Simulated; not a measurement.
# Co4Dy2, PBE: a self-consistent calculation at fixed positions

Program: an electronic-structure code (development build), plane waves with its own PAW datasets. The cell matches entry 1524188 of the Crystallography Open Database, at 0.969 times its volume per atom.

## Input

Lengths are in Å, energies in eV and positions fractional. Keys for the starting density, mixing and convergence are left out.

```yaml
crystal:
  lattice:
    - [0.0, 3.5597033, 3.5597033]
    - [3.5597033, 0.0, 3.5597033]
    - [3.5597033, 3.5597033, 0.0]
  atoms:
    - { symbol: Co, position: [0.625, 0.625, 0.625], spin: 3.0 }
    - { symbol: Co, position: [0.125, 0.625, 0.625], spin: 3.0 }
    - { symbol: Co, position: [0.625, 0.625, 0.125], spin: 3.0 }
    - { symbol: Co, position: [0.625, 0.125, 0.625], spin: 3.0 }
    - { symbol: Dy, position: [0.0, 0.0, 0.0], spin: 5.0 }
    - { symbol: Dy, position: [0.25, 0.25, 0.25], spin: 5.0 }
kpoints:
  mp_grid: { grid: [5, 5, 5], shift: [0.0, 0.0, 0.0] }
magnetization:
  spin_polarized: true
scf:
  occupations: { method: cold, width: 0.1514 }
hamiltonian:
  pseudopotentials: { kind: paw }
  xc: pbe
basis:
  ecutwfc: 420
```

## Result

- Free energy: -41716.2089 eV per cell, -6952.7015 eV per atom (its zero depends on the PAW datasets)
- Energy extrapolated to zero smearing: -41716.2203 eV per cell
- Valence electrons: 108
- k-points at the start of the run: 63 (the crystal's symmetry wasn't imposed)
- Spin: collinear
- Total spin moment of the cell: about 13.9 μB

Electrons near each atom are the smooth valence density's integral over a sphere (radii in Å: Co 1.39, Dy 1.40). The spheres may overlap, only waves up to 11 Å⁻¹ are summed, and the values aren't ionic charges. The spin moments are the program's own, from other spheres that don't overlap.

| Atom | Electrons | Spin moment, μB |
|---|---|---|
| Co 1 | 16.86 | 1.27 |
| Co 2 | 16.86 | 1.28 |
| Co 3 | 16.86 | 1.28 |
| Co 4 | 16.86 | 1.28 |
| Dy 5 | 18.04 | 4.61 |
| Dy 6 | 18.04 | 4.61 |

Long-wave Fourier components of the smooth valence density, as its integral over the cell times exp(-iG·r), in electrons:

| h k l | d, Å | Re | Im |
|---|---|---|---|
| 0 0 1 | 4.110 | -5.12 | 5.12 |
| 0 1 0 | 4.110 | -5.12 | 5.12 |
| 1 0 0 | 4.110 | -5.12 | 5.12 |
| 1 1 1 | 4.110 | -5.12 | -5.12 |
| 1 2 1 | 2.517 | 21.7 | 0.00 |
| 2 1 1 | 2.517 | 21.7 | 0.00 |
| 0 1 -1 | 2.517 | 21.7 | 0.00 |
| 1 0 -1 | 2.517 | 21.7 | 0.00 |
| 1 1 2 | 2.517 | 21.7 | 0.00 |
| 1 -1 0 | 2.517 | 21.7 | 0.00 |
| 0 1 2 | 2.147 | 23.6 | 23.6 |
| 0 2 1 | 2.147 | 23.6 | 23.6 |
| 1 0 2 | 2.147 | 23.6 | 23.6 |
| 1 1 -1 | 2.147 | 23.6 | -23.6 |

This state isn't known to be the ground state. An open f shell has many self-consistent states, and a run often ends in a higher one.
